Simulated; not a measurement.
# Ru2Pr2Si2, a composed functional +U: a self-consistent calculation at fixed positions

Program: an electronic-structure code (development build), plane waves with its own PAW datasets. The cell is a known structure type with other elements put in, at an estimated volume. It was generated, and needn't be a real material.

## Input

Lengths are in Å, energies in eV and positions fractional. Keys for the starting density, mixing and convergence are left out.

```yaml
crystal:
  lattice:
    - [4.202474, 0.0, 0.0]
    - [0.0, 4.202474, 0.0]
    - [0.0, 0.0, 6.902992]
  atoms:
    - { symbol: Ru, position: [0.75, 0.25, 0.0] }
    - { symbol: Ru, position: [0.25, 0.75, 0.0] }
    - { symbol: Pr, position: [0.25, 0.25, 0.676] }
    - { symbol: Pr, position: [0.75, 0.75, 0.324] }
    - { symbol: Si, position: [0.25, 0.25, 0.173] }
    - { symbol: Si, position: [0.75, 0.75, 0.827] }
kpoints:
  mp_grid: { grid: [4, 4, 3], shift: [0.0, 0.0, 0.0] }
magnetization:
  spin_polarized: false
scf:
  occupations: { method: cold, width: 0.0201 }
hamiltonian:
  pseudopotentials: { kind: paw }
  xc: { exchange: b88, correlation: lyp }
  hubbard:
    projectors: all-electron-ortho-atomic
    sites: [{ species: Pr, l: f, u_eff: 3.98 }]
basis:
  ecutwfc: 420
```

## Result

- Free energy: -26971.9750 eV per cell, -4495.3292 eV per atom (its zero depends on the PAW datasets)
- Energy extrapolated to zero smearing: -26971.9747 eV per cell
- Valence electrons: 66
- k-points at the start of the run: 26 (the crystal's symmetry wasn't imposed)
- Spin: not polarised

Electrons near each atom are the smooth valence density's integral over a sphere (radii in Å: Ru 1.40, Pr 1.40, Si 1.40). The spheres may overlap, only waves up to 11 Å⁻¹ are summed, and the values aren't ionic charges.

| Atom | Electrons |
|---|---|
| Ru 1 | 15.51 |
| Ru 2 | 15.51 |
| Pr 3 | 10.46 |
| Pr 4 | 10.46 |
| Si 5 | 3.84 |
| Si 6 | 3.84 |

Eigenvalues of the Hubbard occupation matrices (for one spin):

- Pr 3 4f: 0.01 0.01 0.01 0.01 0.02 0.02 0.99
- Pr 4 4f: 0.01 0.01 0.01 0.01 0.02 0.02 0.99

Long-wave Fourier components of the smooth valence density, as its integral over the cell times exp(-iG·r), in electrons:

| h k l | d, Å | Re | Im |
|---|---|---|---|
| 0 0 1 | 6.903 | 22.3 | 0.00 |
| 0 1 1 | 3.590 | 9.45 | 0.00 |
| 0 1 -1 | 3.590 | -9.45 | 0.00 |
| 1 0 1 | 3.590 | 9.47 | 0.00 |
| 1 0 -1 | 3.590 | -9.47 | 0.00 |
| 0 0 2 | 3.451 | 11.7 | 0.00 |
| 1 1 0 | 2.972 | 6.06 | 0.00 |
| 1 -1 0 | 2.972 | -6.06 | 0.00 |
| 1 1 1 | 2.729 | 21.3 | 0.00 |
| 1 1 -1 | 2.729 | 21.3 | 0.00 |
| 1 -1 1 | 2.729 | -21.3 | 0.00 |
| 1 -1 -1 | 2.729 | -21.3 | 0.00 |
| 0 1 2 | 2.667 | -8.57 | 0.00 |
| 0 1 -2 | 2.667 | 8.57 | 0.00 |

This state isn't known to be the ground state.
